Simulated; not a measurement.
# S8As2Cu6, r2SCAN: a self-consistent calculation at fixed positions

Program: an electronic-structure code (development build), plane waves with its own PAW datasets. The cell is a known structure type with other elements put in, at an estimated volume. It was generated, and needn't be a real material.

## Input

Lengths are in Å, energies in eV and positions fractional. Keys for the starting density, mixing and convergence are left out.

```yaml
crystal:
  lattice:
    - [0.0, 5.252195, 5.252195]
    - [5.252195, 0.0, 5.252195]
    - [5.252195, 5.252195, 0.0]
  atoms:
    - { symbol: S, position: [0.125, 0.125, 0.125] }
    - { symbol: S, position: [0.375, 0.875, 0.875] }
    - { symbol: S, position: [0.125, 0.125, 0.625] }
    - { symbol: S, position: [0.875, 0.375, 0.875] }
    - { symbol: S, position: [0.625, 0.125, 0.125] }
    - { symbol: S, position: [0.875, 0.875, 0.875] }
    - { symbol: S, position: [0.125, 0.625, 0.125] }
    - { symbol: S, position: [0.875, 0.875, 0.375] }
    - { symbol: As, position: [0.25, 0.25, 0.25] }
    - { symbol: As, position: [0.75, 0.75, 0.75] }
    - { symbol: Cu, position: [0.5, 0.0, 0.0] }
    - { symbol: Cu, position: [0.5, 0.0, 0.5] }
    - { symbol: Cu, position: [0.0, 0.5, 0.5] }
    - { symbol: Cu, position: [0.0, 0.5, 0.0] }
    - { symbol: Cu, position: [0.5, 0.5, 0.0] }
    - { symbol: Cu, position: [0.0, 0.0, 0.5] }
kpoints:
  mp_grid: { grid: [3, 3, 3], shift: [0.0, 0.0, 0.0] }
magnetization:
  spin_polarized: false
scf:
  occupations: { method: fermi_dirac }
  lower_state_search: "off"
hamiltonian:
  pseudopotentials: { kind: paw }
  xc: r2scan
basis:
  ecutwfc: 500
```

## Result

- Free energy: -56753.0702 eV per cell, -3547.0669 eV per atom (its zero depends on the PAW datasets)
- Energy extrapolated to zero smearing: -56752.9827 eV per cell
- Valence electrons: 192
- k-points at the start of the run: 4
- Spin: not polarised

Electrons near each atom are the smooth valence density's integral over a sphere (radii in Å: S 1.32, As 1.40, Cu 1.40). The spheres may overlap, only waves up to 11 Å⁻¹ are summed, and the values aren't ionic charges.

| Atom | Electrons |
|---|---|
| S 1 | 5.60 |
| S 2 | 5.60 |
| S 3 | 5.60 |
| S 4 | 5.60 |
| S 5 | 5.60 |
| S 6 | 5.60 |
| S 7 | 5.60 |
| S 8 | 5.60 |
| As 9 | 14.68 |
| As 10 | 14.68 |
| Cu 11 | 19.06 |
| Cu 12 | 19.06 |
| Cu 13 | 19.06 |
| Cu 14 | 19.06 |
| Cu 15 | 19.06 |
| Cu 16 | 19.06 |

Long-wave Fourier components of the smooth valence density, as its integral over the cell times exp(-iG·r), in electrons:

| h k l | d, Å | Re | Im |
|---|---|---|---|
| 0 1 0 | 6.065 | 13.8 | 0.00 |
| 1 0 0 | 6.065 | 13.8 | 0.00 |
| 1 1 1 | 6.065 | 13.8 | 0.00 |
| 0 0 1 | 6.065 | 13.8 | 0.00 |
| 0 1 1 | 5.252 | -60.1 | 0.00 |
| 1 0 1 | 5.252 | -60.1 | 0.00 |
| 1 1 0 | 5.252 | -60.1 | 0.00 |
| 0 1 -1 | 3.714 | -9.14 | 0.00 |
| 1 0 -1 | 3.714 | -9.14 | 0.00 |
| 1 1 2 | 3.714 | -9.14 | 0.00 |
| 1 2 1 | 3.714 | -9.14 | 0.00 |
| 1 -1 0 | 3.714 | -9.14 | 0.00 |
| 2 1 1 | 3.714 | -9.14 | 0.00 |
| 0 2 1 | 3.167 | -8.10 | 0.00 |

This state isn't known to be the ground state.
